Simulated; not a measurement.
# Br2O2Ir2, a composed functional: a self-consistent calculation at fixed positions

Program: an electronic-structure code (development build), plane waves with its own PAW datasets. The cell is a known structure type with other elements put in, then strained and with its atoms displaced. It was generated, and needn't be a real material.

## Input

Lengths are in Å, energies in eV and positions fractional. Keys for the starting density, mixing and convergence are left out.

```yaml
crystal:
  lattice:
    - [3.575052, 0.012247, 0.070181]
    - [0.012247, 3.625726, -0.002204]
    - [0.140611, -0.004415, 7.190612]
  atoms:
    - { symbol: Br, position: [0.520964, 0.022639, 0.647325] }
    - { symbol: Br, position: [0.953243, 0.48099, 0.334854] }
    - { symbol: O, position: [0.987451, 0.978018, 0.015581] }
    - { symbol: O, position: [0.510036, 0.494769, 0.975452] }
    - { symbol: Ir, position: [0.517378, 0.966629, 0.151512], spin: 1.0 }
    - { symbol: Ir, position: [0.985819, 0.500867, 0.850983], spin: -1.0 }
kpoints:
  mp_grid: { grid: [5, 5, 3], shift: [0, 0, 0] }
magnetization:
  spin_polarized: true
scf:
  occupations: { method: fermi_dirac }
hamiltonian:
  pseudopotentials: { kind: paw }
  xc:
    exchange: pbe
    correlation: pbe
    exx: [{ coeff: 0.172, omega: 0.526 }, { coeff: 0.037 }]
basis:
  ecutwfc: 420
```

## Result

- Free energy: -30566.8267 eV per cell, -5094.4711 eV per atom (its zero depends on the PAW datasets)
- Energy extrapolated to zero smearing: -30566.7842 eV per cell
- Valence electrons: 60
- k-points at the start of the run: 38
- Spin: collinear
- Total spin moment of the cell: about 0.0 μB

Electrons near each atom are the smooth valence density's integral over a sphere (radii in Å: Br 1.40, O 0.95, Ir 1.40). The spheres may overlap, only waves up to 11 Å⁻¹ are summed, and the values aren't ionic charges. The spin moments are the program's own, from other spheres that don't overlap.

| Atom | Electrons | Spin moment, μB |
|---|---|---|
| Br 1 | 6.06 | -0.07 |
| Br 2 | 6.09 | 0.06 |
| O 3 | 5.71 | -0.01 |
| O 4 | 5.72 | 0.02 |
| Ir 5 | 15.93 | 0.58 |
| Ir 6 | 15.98 | -0.57 |

Long-wave Fourier components of the smooth valence density, as its integral over the cell times exp(-iG·r), in electrons:

| h k l | d, Å | Re | Im |
|---|---|---|---|
| 0 0 1 | 7.186 | 22.5 | -0.19 |
| 0 1 0 | 3.626 | -0.30 | 1.98 |
| 0 0 2 | 3.593 | -0.66 | 0.27 |
| 1 0 0 | 3.573 | -0.15 | 4.55 |
| 1 0 1 | 3.251 | 1.19 | 11.8 |
| 0 1 -1 | 3.239 | -2.43 | 14.9 |
| 0 1 1 | 3.235 | 1.29 | -10.4 |
| 1 0 -1 | 3.151 | -0.12 | -9.42 |
| 1 0 2 | 2.585 | -0.14 | 17.2 |
| 0 1 -2 | 2.554 | -1.37 | 20.9 |
| 1 1 0 | 2.554 | -12.7 | -1.07 |
| 0 1 2 | 2.550 | 1.93 | -20.9 |
| 1 -1 0 | 2.536 | -12.2 | 0.88 |
| 1 0 -2 | 2.485 | 0.11 | -16.9 |

This state isn't known to be the ground state.
